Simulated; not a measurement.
# Sr2In6NH3, r2SCAN: a self-consistent calculation at fixed positions

Program: an electronic-structure code (development build), plane waves with its own PAW datasets. The cell is a known structure type with other elements put in, at an estimated volume. It was generated, and needn't be a real material.

## Input

Lengths are in Å, energies in eV and positions fractional. Keys for the starting density, mixing and convergence are left out.

```yaml
crystal:
  lattice:
    - [3.995813, 6.920949, 0.0]
    - [-3.995813, 6.920949, 0.0]
    - [0.0, 0.0, 4.306404]
  atoms:
    - { symbol: Sr, position: [0.6667, 0.6666, 0.0] }
    - { symbol: Sr, position: [0.3333, 0.3334, 0.0] }
    - { symbol: In, position: [0.0, 0.19, 0.0] }
    - { symbol: In, position: [0.19, 0.81, 0.0] }
    - { symbol: In, position: [0.81, 0.0, 0.0] }
    - { symbol: "N", position: [0.0, 0.0, 0.0] }
    - { symbol: In, position: [0.4532, 0.0, 0.5] }
    - { symbol: In, position: [0.0, 0.5468, 0.5] }
    - { symbol: In, position: [0.5468, 0.4532, 0.5] }
    - { symbol: H, position: [0.306194, 0.000237, 0.5] }
    - { symbol: H, position: [0.000237, 0.693569, 0.5] }
    - { symbol: H, position: [0.693569, 0.306194, 0.5] }
kpoints:
  mp_grid: { grid: [3, 3, 4], shift: [0.0, 0.0, 0.5] }
magnetization:
  spin_polarized: false
scf:
  occupations: { method: fermi_dirac }
  lower_state_search: "off"
hamiltonian:
  pseudopotentials: { kind: paw }
  xc: r2scan
basis:
  ecutwfc: 500
```

## Result

- Free energy: -41176.6440 eV per cell, -3431.3870 eV per atom (its zero depends on the PAW datasets)
- Energy extrapolated to zero smearing: -41176.5514 eV per cell
- Valence electrons: 106
- k-points at the start of the run: 10
- Spin: not polarised

Electrons near each atom are the smooth valence density's integral over a sphere (radii in Å: Sr 1.40, In 1.40, N 1.02, H 0.66). The spheres may overlap, only waves up to 11 Å⁻¹ are summed, and the values aren't ionic charges.

| Atom | Electrons |
|---|---|
| Sr 1 | 8.15 |
| Sr 2 | 8.15 |
| In 3 | 12.92 |
| In 4 | 12.92 |
| In 5 | 12.92 |
| N 6 | 7.04 |
| In 7 | 12.04 |
| In 8 | 12.04 |
| In 9 | 12.04 |
| H 10 | 1.13 |
| H 11 | 1.13 |
| H 12 | 1.13 |

Long-wave Fourier components of the smooth valence density, as its integral over the cell times exp(-iG·r), in electrons:

| h k l | d, Å | Re | Im |
|---|---|---|---|
| 0 1 0 | 6.921 | 5.88 | 0.00 |
| 1 0 0 | 6.921 | 5.89 | 0.00 |
| 1 1 0 | 6.921 | 5.89 | 0.00 |
| 0 0 1 | 4.306 | 14.7 | 0.00 |
| 1 -1 0 | 3.996 | 4.99 | -1.42 |
| 1 2 0 | 3.996 | 4.99 | -1.42 |
| 2 1 0 | 3.996 | 4.99 | 1.42 |
| 0 1 1 | 3.656 | 21.4 | 0.00 |
| 0 1 -1 | 3.656 | 21.4 | 0.00 |
| 1 0 1 | 3.656 | 21.4 | 0.00 |
| 1 0 -1 | 3.656 | 21.4 | 0.00 |
| 1 1 1 | 3.656 | 21.4 | 0.00 |
| 1 1 -1 | 3.656 | 21.4 | 0.00 |
| 0 2 0 | 3.461 | 16.7 | 0.00 |

This state isn't known to be the ground state.
